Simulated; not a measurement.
# Ti4Ni4Ge4, PBEsol with spin-orbit coupling: a self-consistent calculation at fixed positions

Program: an electronic-structure code (development build), plane waves with its own PAW datasets. The cell is a known structure type with other elements put in, then strained and with its atoms displaced. It was generated, and needn't be a real material.

## Input

Lengths are in Å, energies in eV and positions fractional. Keys for the starting density, mixing and convergence are left out.

```yaml
crystal:
  lattice:
    - [6.092994, 0.076684, -0.002945]
    - [0.045791, 3.689486, -0.005275]
    - [-0.003368, -0.010103, 7.020995]
  atoms:
    - { symbol: Ti, position: [0.989932, 0.288518, 0.659973] }
    - { symbol: Ti, position: [0.453207, 0.701726, 0.202234] }
    - { symbol: Ti, position: [0.550608, 0.316883, 0.809603] }
    - { symbol: Ti, position: [0.984901, 0.769874, 0.356049] }
    - { symbol: Ni, position: [0.168963, 0.183277, 0.090738] }
    - { symbol: Ni, position: [0.348186, 0.701875, 0.556771] }
    - { symbol: Ni, position: [0.677113, 0.256284, 0.452613] }
    - { symbol: Ni, position: [0.837574, 0.701067, 0.926462] }
    - { symbol: Ge, position: [0.316992, 0.246872, 0.398102] }
    - { symbol: Ge, position: [0.228114, 0.729879, 0.840082] }
    - { symbol: Ge, position: [0.756269, 0.266693, 0.111381] }
    - { symbol: Ge, position: [0.755825, 0.747054, 0.647788] }
kpoints:
  mp_grid: { grid: [3, 5, 3], shift: [0.0, 0.5, 0.5] }
magnetization:
  noncollinear: true
  spin_orbit: true
scf:
  occupations: { method: fermi_dirac }
hamiltonian:
  pseudopotentials: { kind: paw_fr }
  xc: pbesol
basis:
  ecutwfc: 420
```

## Result

- Free energy: -50134.9803 eV per cell, -4177.9150 eV per atom (its zero depends on the PAW datasets)
- Energy extrapolated to zero smearing: -50134.8443 eV per cell
- Valence electrons: 176
- k-points at the start of the run: 23
- Spin: spinor wavefunctions, with every site's spin moment under 0.01 μB

Electrons near each atom are the smooth valence density's integral over a sphere (radii in Å: Ti 1.40, Ni 1.38, Ge 1.40). The spheres may overlap, only waves up to 11 Å⁻¹ are summed, and the values aren't ionic charges.

| Atom | Electrons |
|---|---|
| Ti 1 | 11.49 |
| Ti 2 | 11.16 |
| Ti 3 | 11.32 |
| Ti 4 | 11.03 |
| Ni 5 | 17.80 |
| Ni 6 | 18.65 |
| Ni 7 | 18.31 |
| Ni 8 | 18.53 |
| Ge 9 | 14.12 |
| Ge 10 | 13.56 |
| Ge 11 | 13.59 |
| Ge 12 | 14.35 |

Long-wave Fourier components of the smooth valence density, as the integral over the cell of the density times exp(-iG·r), in electrons:

| h k l | d, Å | Re | Im |
|---|---|---|---|
| 0 0 1 | 7.021 | -9.27 | 4.95 |
| 1 0 0 | 6.092 | -1.72 | 4.11 |
| 1 0 -1 | 4.603 | 25.5 | -0.87 |
| 1 0 1 | 4.599 | 8.53 | 6.19 |
| 0 1 0 | 3.689 | -13.1 | 0.38 |
| 0 0 2 | 3.510 | 17.2 | -2.36 |
| 0 1 -1 | 3.269 | 27.5 | 10.9 |
| 0 1 1 | 3.262 | -22.5 | -9.52 |
| 1 1 0 | 3.191 | 12.9 | -1.82 |
| 1 -1 0 | 3.121 | 1.56 | -10.5 |
| 2 0 0 | 3.046 | -35.2 | 10.9 |
| 1 0 -2 | 3.043 | 1.62 | 6.25 |
| 1 0 2 | 3.040 | -0.69 | 1.65 |
| 1 1 -1 | 2.908 | -9.68 | -8.83 |

This state isn't known to be the ground state.
